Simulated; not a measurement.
# Cd4O4, a composed functional: a self-consistent calculation at fixed positions

Program: an electronic-structure code (development build), plane waves with its own PAW datasets. The cell is strained, with displaced atoms. It was generated, and needn't be a real material.

## Input

Lengths are in Å, energies in eV and positions fractional. Keys for the starting density, mixing and convergence are left out.

```yaml
crystal:
  lattice:
    - [-4.508455, 2.446462, 2.12547]
    - [2.327302, -2.513446, 4.464075]
    - [2.242183, 2.424357, -0.001985]
  atoms:
    - { symbol: Cd, position: [0.993973, 0.034714, 0.946295] }
    - { symbol: Cd, position: [0.033651, 0.495636, 0.486047] }
    - { symbol: Cd, position: [0.471594, 0.747017, 0.269814] }
    - { symbol: Cd, position: [0.49429, 0.270031, 0.733185] }
    - { symbol: O, position: [0.254665, 0.37609, 0.164709] }
    - { symbol: O, position: [0.266107, 0.891063, 0.635855] }
    - { symbol: O, position: [0.750282, 0.166361, 0.420766] }
    - { symbol: O, position: [0.742686, 0.625951, 0.8582] }
kpoints:
  mp_grid: { grid: [4, 4, 6], shift: [0.5, 0.0, 0.5] }
magnetization:
  spin_polarized: false
scf:
  occupations: { method: fermi_dirac, width: 0.046 }
  lower_state_search: "off"
hamiltonian:
  pseudopotentials: { kind: paw }
  xc: { exchange: r2scan, correlation: pbe }
basis:
  ecutwfc: 500
```

## Result

- Free energy: -35344.1240 eV per cell, -4418.0155 eV per atom (its zero depends on the PAW datasets)
- Energy extrapolated to zero smearing: -35344.1240 eV per cell
- Valence electrons: 104
- k-points at the start of the run: 48
- Spin: not polarised

Electrons near each atom are the smooth valence density's integral over a sphere (radii in Å: Cd 1.40, O 0.95). The spheres may overlap, only waves up to 11 Å⁻¹ are summed, and the values aren't ionic charges.

| Atom | Electrons |
|---|---|
| Cd 1 | 18.82 |
| Cd 2 | 19.02 |
| Cd 3 | 18.88 |
| Cd 4 | 19.02 |
| O 5 | 5.84 |
| O 6 | 5.72 |
| O 7 | 5.74 |
| O 8 | 5.66 |

Long-wave Fourier components of the smooth valence density, as its integral over the cell times exp(-iG·r), in electrons:

| h k l | d, Å | Re | Im |
|---|---|---|---|
| 0 1 0 | 5.447 | -3.68 | -5.33 |
| 1 0 0 | 5.239 | -1.11 | -6.52 |
| 1 -1 0 | 4.350 | -0.60 | 6.91 |
| 1 1 0 | 3.382 | 4.42 | -1.36 |
| 0 0 1 | 3.197 | -5.83 | 4.37 |
| 1 0 -1 | 3.087 | 7.02 | 0.50 |
| 0 1 -1 | 2.894 | -0.23 | -6.48 |
| 1 -1 -1 | 2.738 | 0.54 | -8.83 |
| 0 2 0 | 2.724 | -2.08 | -1.50 |
| 1 -2 0 | 2.705 | 31.3 | 5.05 |
| 0 1 1 | 2.639 | 33.2 | 4.81 |
| 1 1 -1 | 2.637 | 29.8 | -8.04 |
| 2 -1 0 | 2.627 | 3.04 | 9.11 |
| 2 0 0 | 2.620 | 30.6 | 1.77 |

This state isn't known to be the ground state.
